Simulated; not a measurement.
# K2LiAlF6, r2SCAN: a self-consistent calculation at fixed positions

Program: an electronic-structure code (development build), plane waves with its own PAW datasets. The cell matches entry 6000427 of the Crystallography Open Database, at 0.971 times its volume per atom.

## Input

Lengths are in Å, energies in eV and positions fractional. Keys for the starting density, mixing and convergence are left out.

```yaml
crystal:
  lattice:
    - [0.0, 3.883314, 3.883314]
    - [3.883314, 0.0, 3.883314]
    - [3.883314, 3.883314, 0.0]
  atoms:
    - { symbol: K, position: [0.25, 0.25, 0.25] }
    - { symbol: K, position: [0.75, 0.75, 0.75] }
    - { symbol: Li, position: [0.5, 0.5, 0.5] }
    - { symbol: Al, position: [0.0, 0.0, 0.0] }
    - { symbol: F, position: [0.7689, 0.2311, 0.2311] }
    - { symbol: F, position: [0.2311, 0.7689, 0.2311] }
    - { symbol: F, position: [0.2311, 0.7689, 0.7689] }
    - { symbol: F, position: [0.7689, 0.2311, 0.7689] }
    - { symbol: F, position: [0.2311, 0.2311, 0.7689] }
    - { symbol: F, position: [0.7689, 0.7689, 0.2311] }
kpoints:
  mp_grid: { grid: [4, 4, 4], shift: [0.0, 0.0, 0.0] }
magnetization:
  spin_polarized: false
scf:
  occupations: { method: fermi_dirac, width: 0.0117 }
  lower_state_search: "off"
hamiltonian:
  pseudopotentials: { kind: paw }
  xc: r2scan
basis:
  ecutwfc: 500
```

## Result

- Free energy: -8706.5336 eV per cell, -870.6534 eV per atom (its zero depends on the PAW datasets)
- Energy extrapolated to zero smearing: -8706.5336 eV per cell
- Valence electrons: 66
- k-points at the start of the run: 8
- Spin: not polarised

Electrons near each atom are the smooth valence density's integral over a sphere (radii in Å: K 1.40, Li 1.40, Al 1.40, F 0.96). The spheres may overlap, only waves up to 11 Å⁻¹ are summed, and the values aren't ionic charges.

| Atom | Electrons |
|---|---|
| K 1 | 7.88 |
| K 2 | 7.88 |
| Li 3 | 3.09 |
| Al 4 | 4.97 |
| F 5 | 6.81 |
| F 6 | 6.81 |
| F 7 | 6.81 |
| F 8 | 6.81 |
| F 9 | 6.81 |
| F 10 | 6.81 |

Long-wave Fourier components of the smooth valence density, as its integral over the cell times exp(-iG·r), in electrons:

| h k l | d, Å | Re | Im |
|---|---|---|---|
| 0 0 1 | 4.484 | 3.54 | 0.00 |
| 0 1 0 | 4.484 | 3.54 | 0.00 |
| 1 0 0 | 4.484 | 3.54 | 0.00 |
| 1 1 1 | 4.484 | 3.54 | 0.00 |
| 0 1 1 | 3.883 | 3.32 | 0.00 |
| 1 0 1 | 3.883 | 3.32 | 0.00 |
| 1 1 0 | 3.883 | 3.32 | 0.00 |
| 0 1 -1 | 2.746 | 1.32 | 0.00 |
| 1 0 -1 | 2.746 | 1.32 | 0.00 |
| 1 1 2 | 2.746 | 1.32 | 0.00 |
| 1 2 1 | 2.746 | 1.32 | 0.00 |
| 1 -1 0 | 2.746 | 1.32 | 0.00 |
| 2 1 1 | 2.746 | 1.32 | 0.00 |
| 1 1 -1 | 2.342 | -2.62 | 0.00 |

This state isn't known to be the ground state.
